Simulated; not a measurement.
# DyBa2NbO6, a composed functional: a self-consistent calculation at fixed positions

Program: an electronic-structure code (development build), plane waves with its own PAW datasets. The cell is a known structure type with other elements put in, then strained and with its atoms displaced. It was generated, and needn't be a real material.

## Input

Lengths are in Å, energies in eV and positions fractional. Keys for the starting density, mixing and convergence are left out.

```yaml
crystal:
  lattice:
    - [-0.010438, 4.160947, 4.144561]
    - [4.142292, 0.026449, 4.107674]
    - [4.171635, 4.153403, -0.002894]
  atoms:
    - { symbol: Dy, position: [0.511754, 0.465895, 0.509633] }
    - { symbol: Ba, position: [0.228274, 0.269483, 0.25236] }
    - { symbol: Ba, position: [0.761625, 0.756322, 0.761067] }
    - { symbol: Nb, position: [0.993157, 0.020346, 0.999079] }
    - { symbol: O, position: [0.772967, 0.253515, 0.231117] }
    - { symbol: O, position: [0.25381, 0.791427, 0.207426] }
    - { symbol: O, position: [0.243001, 0.747582, 0.755725] }
    - { symbol: O, position: [0.782316, 0.206304, 0.793941] }
    - { symbol: O, position: [0.235774, 0.258796, 0.817265] }
    - { symbol: O, position: [0.804834, 0.774906, 0.241563] }
kpoints:
  mp_grid: { grid: [4, 4, 4], shift: [0.5, 0.0, 0.0] }
magnetization:
  spin_polarized: false
scf:
  occupations: { method: methfessel_paxton, width: 0.0517 }
  lower_state_search: "off"
hamiltonian:
  pseudopotentials: { kind: paw }
  xc: { exchange: slater, correlation: pbe }
basis:
  ecutwfc: 420
```

## Result

- Free energy: -29437.3440 eV per cell, -2943.7344 eV per atom (its zero depends on the PAW datasets)
- Energy extrapolated to zero smearing: -29437.3381 eV per cell
- Valence electrons: 89
- k-points at the start of the run: 32
- Spin: not polarised

Electrons near each atom are the smooth valence density's integral over a sphere (radii in Å: Dy 1.40, Ba 1.40, Nb 1.40, O 0.95). The spheres may overlap, only waves up to 11 Å⁻¹ are summed, and the values aren't ionic charges.

| Atom | Electrons |
|---|---|
| Dy 1 | 18.38 |
| Ba 2 | 7.38 |
| Ba 3 | 7.36 |
| Nb 4 | 13.08 |
| O 5 | 5.73 |
| O 6 | 5.65 |
| O 7 | 5.59 |
| O 8 | 5.82 |
| O 9 | 5.71 |
| O 10 | 5.72 |

Long-wave Fourier components of the smooth valence density, as the integral over the cell of the density times exp(-iG·r), in electrons:

| h k l | d, Å | Re | Im |
|---|---|---|---|
| 1 0 0 | 4.807 | -0.93 | 1.05 |
| 0 0 1 | 4.795 | 0.10 | 0.53 |
| 1 1 1 | 4.791 | -6.81 | -2.19 |
| 0 1 0 | 4.750 | -3.59 | -4.50 |
| 0 1 1 | 4.162 | 22.8 | -0.73 |
| 1 0 1 | 4.144 | 23.8 | -3.68 |
| 1 1 0 | 4.127 | 23.8 | 2.61 |
| 1 0 -1 | 2.945 | 17.5 | -0.03 |
| 1 1 2 | 2.943 | 15.5 | -5.36 |
| 2 1 1 | 2.936 | 18.3 | 5.34 |
| 1 -1 0 | 2.930 | 16.4 | -0.47 |
| 1 2 1 | 2.917 | 16.8 | 4.84 |
| 0 1 -1 | 2.912 | 17.5 | 1.12 |
| 0 1 2 | 2.515 | -1.60 | -3.18 |

This state isn't known to be the ground state. Spin polarisation was switched off, and a magnetic state may lie much lower.
